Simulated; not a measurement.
# Bi2O9PbNb2, PBE: a self-consistent calculation at fixed positions

Program: an electronic-structure code (development build), plane waves with its own PAW datasets. The cell is strained, with displaced atoms. It was generated, and needn't be a real material.

## Input

Lengths are in Å, energies in eV and positions fractional. Keys for the starting density, mixing and convergence are left out.

```yaml
crystal:
  lattice:
    - [-2.665031, 2.716615, 0.061252]
    - [2.402204, 0.021864, 13.014735]
    - [2.673712, 2.725279, -0.053694]
  atoms:
    - { symbol: Bi, position: [0.249778, 0.408557, 0.794335] }
    - { symbol: Bi, position: [0.732847, 0.595324, 0.224995] }
    - { symbol: O, position: [0.250495, 0.480283, 0.212014] }
    - { symbol: O, position: [0.476324, 0.988302, 0.503252] }
    - { symbol: Pb, position: [0.962278, 0.009828, 0.971439] }
    - { symbol: O, position: [0.048627, 0.180172, 0.392957] }
    - { symbol: O, position: [0.347797, 0.840065, 0.116105] }
    - { symbol: Nb, position: [0.413671, 0.807103, 0.56271] }
    - { symbol: Nb, position: [0.571161, 0.171077, 0.359912] }
    - { symbol: O, position: [0.378582, 0.645164, 0.692743] }
    - { symbol: O, position: [0.663652, 0.361315, 0.293871] }
    - { symbol: O, position: [0.931556, 0.832021, 0.617626] }
    - { symbol: O, position: [0.636252, 0.1999, 0.905071] }
    - { symbol: O, position: [0.761877, 0.504128, 0.684532] }
kpoints:
  mp_grid: { grid: [5, 2, 5], shift: [0.5, 0.0, 0.0] }
magnetization:
  spin_polarized: false
scf:
  occupations: { method: fermi_dirac }
  lower_state_search: "off"
hamiltonian:
  pseudopotentials: { kind: paw }
  xc: pbe
basis:
  ecutwfc: 420
```

## Result

- Free energy: -50909.2123 eV per cell, -3636.3723 eV per atom (its zero depends on the PAW datasets)
- Energy extrapolated to zero smearing: -50909.1747 eV per cell
- Valence electrons: 124
- k-points at the start of the run: 26
- Spin: not polarised

Electrons near each atom are the smooth valence density's integral over a sphere (radii in Å: Bi 1.40, O 0.95, Pb 1.40, Nb 1.40). The spheres may overlap, only waves up to 11 Å⁻¹ are summed, and the values aren't ionic charges.

| Atom | Electrons |
|---|---|
| Bi 1 | 12.91 |
| Bi 2 | 12.79 |
| O 3 | 5.77 |
| O 4 | 5.55 |
| Pb 5 | 11.79 |
| O 6 | 5.82 |
| O 7 | 5.83 |
| Nb 8 | 12.16 |
| Nb 9 | 12.30 |
| O 10 | 5.58 |
| O 11 | 5.47 |
| O 12 | 5.78 |
| O 13 | 5.81 |
| O 14 | 5.75 |

Long-wave Fourier components of the smooth valence density, as its integral over the cell times exp(-iG·r), in electrons:

| h k l | d, Å | Re | Im |
|---|---|---|---|
| 0 1 0 | 13.063 | -3.25 | -0.71 |
| 0 2 0 | 6.532 | 8.22 | 0.81 |
| 0 3 0 | 4.354 | -18.4 | -1.46 |
| 0 0 1 | 3.791 | -8.53 | -2.44 |
| 1 0 0 | 3.781 | -14.2 | 1.79 |
| 0 1 1 | 3.761 | -8.68 | -5.24 |
| 1 -1 0 | 3.747 | -1.94 | 2.50 |
| 0 1 -1 | 3.532 | 4.29 | -4.47 |
| 1 1 0 | 3.527 | 9.42 | -1.64 |
| 0 2 1 | 3.460 | -0.77 | 1.89 |
| 1 -2 0 | 3.446 | -7.28 | -0.26 |
| 0 4 0 | 3.266 | -6.04 | 3.15 |
| 0 2 -1 | 3.124 | 22.4 | -1.68 |
| 1 2 0 | 3.123 | 28.1 | 1.69 |

This state isn't known to be the ground state.
